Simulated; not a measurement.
# GaCo2V, r2SCAN: a self-consistent calculation at fixed positions

Program: an electronic-structure code (development build), plane waves with its own PAW datasets. The cell is a crystal's, with a point defect. It was generated, and needn't be a real material.

## Input

Lengths are in Å, energies in eV and positions fractional. Keys for the starting density, mixing and convergence are left out.

```yaml
crystal:
  lattice:
    - [-0.004921, 2.865975, 2.854968]
    - [2.884699, -0.007774, 2.857822]
    - [2.878727, 2.862857, -0.001802]
  atoms:
    - { symbol: Ga, position: [0.240813, 0.230902, 0.260351] }
    - { symbol: Co, position: [0.740084, 0.697593, 0.778947] }
    - { symbol: V, position: [0.489195, 0.513459, 0.463025] }
    - { symbol: Co, position: [0.040347, 0.987748, 0.022368] }
kpoints:
  mp_grid: { grid: [5, 5, 5], shift: [0.0, 0.5, 0.5] }
magnetization:
  spin_polarized: false
scf:
  occupations: { method: fermi_dirac }
  lower_state_search: "off"
hamiltonian:
  pseudopotentials: { kind: paw }
  xc: r2scan
basis:
  ecutwfc: 500
```

## Result

- Free energy: -16969.6273 eV per cell, -4242.4068 eV per atom (its zero depends on the PAW datasets)
- Energy extrapolated to zero smearing: -16969.5174 eV per cell
- Valence electrons: 60
- k-points at the start of the run: 63
- Spin: not polarised

Electrons near each atom are the smooth valence density's integral over a sphere (radii in Å: Ga 1.40, Co 1.39, V 1.40). The spheres may overlap, only waves up to 11 Å⁻¹ are summed, and the values aren't ionic charges.

| Atom | Electrons |
|---|---|
| Ga 1 | 12.67 |
| Co 2 | 17.06 |
| V 3 | 12.57 |
| Co 4 | 17.11 |

Long-wave Fourier components of the smooth valence density, as the integral over the cell of the density times exp(-iG·r), in electrons:

| h k l | d, Å | Re | Im |
|---|---|---|---|
| 0 1 0 | 3.320 | 1.18 | 4.82 |
| 1 0 0 | 3.316 | 3.66 | -0.31 |
| 0 0 1 | 3.311 | 6.24 | -0.50 |
| 1 1 1 | 3.308 | 5.56 | -9.52 |
| 0 1 1 | 2.884 | -0.79 | -1.92 |
| 1 0 1 | 2.868 | -2.07 | -0.81 |
| 1 1 0 | 2.857 | 0.06 | -8.63 |
| 1 -1 0 | 2.038 | 31.3 | -5.27 |
| 1 2 1 | 2.030 | 30.2 | 5.02 |
| 1 1 2 | 2.030 | 30.4 | -1.19 |
| 1 0 -1 | 2.030 | 31.6 | 1.18 |
| 0 1 -1 | 2.026 | 30.1 | 6.31 |
| 2 1 1 | 2.023 | 29.7 | 0.17 |
| 0 2 1 | 1.739 | 6.37 | -1.56 |

This state isn't known to be the ground state. Spin polarisation was switched off, and a magnetic state may lie much lower.
